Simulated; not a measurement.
# Cd2H4O4, LDA: a self-consistent calculation at fixed positions

Program: an electronic-structure code (development build), plane waves with its own PAW datasets. The cell is a slab in vacuum. It was generated, and needn't be a real material.

## Input

Lengths are in Å, energies in eV and positions fractional. Keys for the starting density, mixing and convergence are left out.

```yaml
crystal:
  lattice:
    - [6.192795, 0.0, 0.0]
    - [0.978855, 3.352254, 0.0]
    - [0.0, 0.0, 18.65117585]
  atoms:
    - { symbol: Cd, position: [0.705131, 0.713341, 0.59999357] }
    - { symbol: Cd, position: [0.775693, 0.133928, 0.40780869] }
    - { symbol: H, position: [0.994915, 0.047235, 0.55134892] }
    - { symbol: H, position: [0.490847, 0.770012, 0.46485752] }
    - { symbol: H, position: [0.249687, 0.729842, 0.50561866] }
    - { symbol: O, position: [0.05479, 0.454918, 0.40000643] }
    - { symbol: O, position: [0.848745, 0.112995, 0.53133003] }
    - { symbol: O, position: [0.523208, 0.73809, 0.41397991] }
    - { symbol: H, position: [0.304188, 0.158207, 0.54792348] }
    - { symbol: O, position: [0.325567, 0.824707, 0.55572311] }
kpoints:
  mp_grid: { grid: [3, 5, 1], shift: [0.0, 0.0, 0.0] }
magnetization:
  spin_polarized: false
scf:
  occupations: { method: fermi_dirac }
hamiltonian:
  pseudopotentials: { kind: paw }
  xc: lda
basis:
  ecutwfc: 420
efield:
  axis: 3
  dipole_correction: true
```

## Result

- Free energy: -18512.3198 eV per cell, -1851.2320 eV per atom (its zero depends on the PAW datasets)
- Energy extrapolated to zero smearing: -18512.2201 eV per cell
- Valence electrons: 68
- k-points at the start of the run: 8
- Spin: not polarised

Electrons near each atom are the smooth valence density's integral over a sphere (radii in Å: Cd 1.40, H 0.66, O 0.95). The spheres may overlap, only waves up to 11 Å⁻¹ are summed, and the values aren't ionic charges.

| Atom | Electrons |
|---|---|
| Cd 1 | 18.59 |
| Cd 2 | 18.58 |
| H 3 | 1.11 |
| H 4 | 1.06 |
| H 5 | 0.68 |
| O 6 | 5.26 |
| O 7 | 5.77 |
| O 8 | 5.69 |
| H 9 | 0.68 |
| O 10 | 5.70 |

Long-wave Fourier components of the smooth valence density, as its integral over the cell times exp(-iG·r), in electrons:

| h k l | d, Å | Re | Im |
|---|---|---|---|
| 0 0 1 | 18.651 | -57.7 | -2.23 |
| 0 0 2 | 9.326 | 31.1 | 3.47 |
| 0 0 3 | 6.217 | 0.72 | -2.88 |
| 1 0 0 | 5.945 | -1.87 | 31.4 |
| 1 0 1 | 5.664 | 1.23 | -30.1 |
| 1 0 -1 | 5.664 | 1.78 | -21.0 |
| 1 0 2 | 5.013 | -0.90 | 17.6 |
| 1 0 -2 | 5.013 | -0.12 | 3.97 |
| 0 0 4 | 4.663 | -25.8 | 0.24 |
| 1 0 3 | 4.296 | 1.26 | 0.71 |
| 1 0 -3 | 4.296 | -2.96 | 12.3 |
| 0 0 5 | 3.730 | 36.8 | 3.85 |
| 1 0 4 | 3.669 | -1.84 | -17.3 |
| 1 0 -4 | 3.669 | 6.27 | -21.5 |

This state isn't known to be the ground state.
